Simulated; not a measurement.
# Nb4Hf6Ga6, a composed functional: a self-consistent calculation at fixed positions

Program: an electronic-structure code (development build), plane waves with its own PAW datasets. The cell is disordered. It was generated, and needn't be a real material.

## Input

Lengths are in Å, energies in eV and positions fractional. Keys for the starting density, mixing and convergence are left out.

```yaml
crystal:
  lattice:
    - [6.367505, 0.114403, -1.725532]
    - [-0.231146, 7.907917, 0.408606]
    - [-0.565665, 0.338777, 6.597852]
  atoms:
    - { symbol: Nb, position: [0.425731, 0.84062, 0.784395] }
    - { symbol: Nb, position: [0.152064, 0.083071, 0.462503] }
    - { symbol: Nb, position: [0.380036, 0.285382, 0.227116] }
    - { symbol: Nb, position: [0.584606, 0.279275, 0.86948] }
    - { symbol: Hf, position: [0.01753, 0.711346, 0.512521] }
    - { symbol: Hf, position: [0.055719, 0.388189, 0.800341] }
    - { symbol: Hf, position: [0.073516, 0.032637, 0.009481] }
    - { symbol: Hf, position: [0.914542, 0.483995, 0.157864] }
    - { symbol: Hf, position: [0.75824, 0.124691, 0.564396] }
    - { symbol: Hf, position: [0.486303, 0.862158, 0.300863] }
    - { symbol: Ga, position: [0.783367, 0.831079, 0.111686] }
    - { symbol: Ga, position: [0.161247, 0.705066, 0.997007] }
    - { symbol: Ga, position: [0.2924, 0.451928, 0.541854] }
    - { symbol: Ga, position: [0.813814, 0.807872, 0.768935] }
    - { symbol: Ga, position: [0.497461, 0.568515, 0.060953] }
    - { symbol: Ga, position: [0.643848, 0.55055, 0.570719] }
kpoints:
  mp_grid: { grid: [3, 3, 3], shift: [0.5, 0.0, 0.5] }
magnetization:
  spin_polarized: false
scf:
  occupations: { method: fermi_dirac }
  lower_state_search: "off"
hamiltonian:
  pseudopotentials: { kind: paw }
  xc: { exchange: slater, correlation: pbe }
basis:
  ecutwfc: 420
```

## Result

- Free energy: -131977.4415 eV per cell, -8248.5901 eV per atom (its zero depends on the PAW datasets)
- Energy extrapolated to zero smearing: -131977.1584 eV per cell
- Valence electrons: 286
- k-points at the start of the run: 14
- Spin: not polarised

Electrons near each atom are the smooth valence density's integral over a sphere (radii in Å: Nb 1.40, Hf 1.40, Ga 1.40). The spheres may overlap, only waves up to 11 Å⁻¹ are summed, and the values aren't ionic charges.

| Atom | Electrons |
|---|---|
| Nb 1 | 11.33 |
| Nb 2 | 11.15 |
| Nb 3 | 11.29 |
| Nb 4 | 11.08 |
| Hf 5 | 24.12 |
| Hf 6 | 24.07 |
| Hf 7 | 24.12 |
| Hf 8 | 23.95 |
| Hf 9 | 24.01 |
| Hf 10 | 23.93 |
| Ga 11 | 12.47 |
| Ga 12 | 12.52 |
| Ga 13 | 12.38 |
| Ga 14 | 12.63 |
| Ga 15 | 12.39 |
| Ga 16 | 12.19 |

Long-wave Fourier components of the smooth valence density, as its integral over the cell times exp(-iG·r), in electrons:

| h k l | d, Å | Re | Im |
|---|---|---|---|
| 0 1 0 | 7.878 | -7.51 | 22.0 |
| 1 0 0 | 6.201 | 34.2 | 6.35 |
| 0 0 1 | 6.199 | 3.11 | 3.53 |
| 1 0 -1 | 5.401 | 19.5 | -31.6 |
| 0 1 1 | 5.134 | 10.6 | -6.03 |
| 1 1 0 | 4.902 | -14.4 | 0.17 |
| 1 -1 0 | 4.843 | -5.67 | 9.20 |
| 0 1 -1 | 4.645 | -22.3 | 5.73 |
| 1 -1 -1 | 4.628 | 30.9 | -3.88 |
| 1 1 -1 | 4.299 | 23.1 | -43.8 |
| 0 2 0 | 3.939 | 7.12 | 15.6 |
| 1 0 1 | 3.785 | 7.33 | 7.72 |
| 1 1 1 | 3.510 | -17.9 | -13.2 |
| 0 2 1 | 3.491 | 14.3 | 10.8 |

This state isn't known to be the ground state.
